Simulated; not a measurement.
# Ru2Si2Ho2, r2SCAN: a self-consistent calculation at fixed positions

Program: an electronic-structure code (development build), plane waves with its own PAW datasets. The cell is a known structure type with other elements put in, at an estimated volume. It was generated, and needn't be a real material.

## Input

Lengths are in Å, energies in eV and positions fractional. Keys for the starting density, mixing and convergence are left out.

```yaml
crystal:
  lattice:
    - [4.05483249, 0.0, 0.0]
    - [0.0, 4.05483249, 0.0]
    - [0.0, 0.0, 6.39950409]
  atoms:
    - { symbol: Ru, position: [0.75, 0.25, 0.0] }
    - { symbol: Ru, position: [0.25, 0.75, 0.0] }
    - { symbol: Si, position: [0.25, 0.25, 0.175] }
    - { symbol: Si, position: [0.75, 0.75, 0.825] }
    - { symbol: Ho, position: [0.25, 0.25, 0.679] }
    - { symbol: Ho, position: [0.75, 0.75, 0.321] }
kpoints:
  mp_grid: { grid: [5, 5, 3], shift: [0.0, 0.0, 0.0] }
magnetization:
  spin_polarized: false
scf:
  occupations: { method: fermi_dirac }
  lower_state_search: standard
hamiltonian:
  pseudopotentials: { kind: paw }
  xc: r2scan
basis:
  ecutwfc: 500
```

## Result

- Free energy: -35719.7305 eV per cell, -5953.2884 eV per atom (its zero depends on the PAW datasets)
- Energy extrapolated to zero smearing: -35719.3443 eV per cell
- Valence electrons: 82
- k-points at the start of the run: 38 (the crystal's symmetry wasn't imposed)
- Spin: not polarised

Electrons near each atom are the smooth valence density's integral over a sphere (radii in Å: Ru 1.40, Si 1.40, Ho 1.40). The spheres may overlap, only waves up to 11 Å⁻¹ are summed, and the values aren't ionic charges.

| Atom | Electrons |
|---|---|
| Ru 1 | 15.84 |
| Ru 2 | 15.84 |
| Si 3 | 4.23 |
| Si 4 | 4.23 |
| Ho 5 | 19.04 |
| Ho 6 | 19.04 |

Long-wave Fourier components of the smooth valence density, as the integral over the cell of the density times exp(-iG·r), in electrons:

| h k l | d, Å | Re | Im |
|---|---|---|---|
| 0 0 1 | 6.399 | 15.3 | 0.00 |
| 0 1 1 | 3.425 | 23.8 | 0.00 |
| 0 1 -1 | 3.425 | -23.8 | 0.00 |
| 1 0 1 | 3.425 | 23.8 | 0.00 |
| 1 0 -1 | 3.425 | -23.8 | 0.00 |
| 0 0 2 | 3.200 | 0.99 | 0.00 |
| 1 1 0 | 2.867 | -9.61 | 0.00 |
| 1 -1 0 | 2.867 | 9.61 | 0.00 |
| 1 1 1 | 2.617 | 26.9 | 0.00 |
| 1 1 -1 | 2.617 | 26.9 | 0.00 |
| 1 -1 1 | 2.617 | -26.9 | 0.00 |
| 1 -1 -1 | 2.617 | -26.9 | 0.00 |
| 0 1 2 | 2.512 | -19.3 | 0.00 |
| 0 1 -2 | 2.512 | 19.3 | 0.00 |

This state isn't known to be the ground state. Spin polarisation was switched off, and a magnetic state may lie much lower.
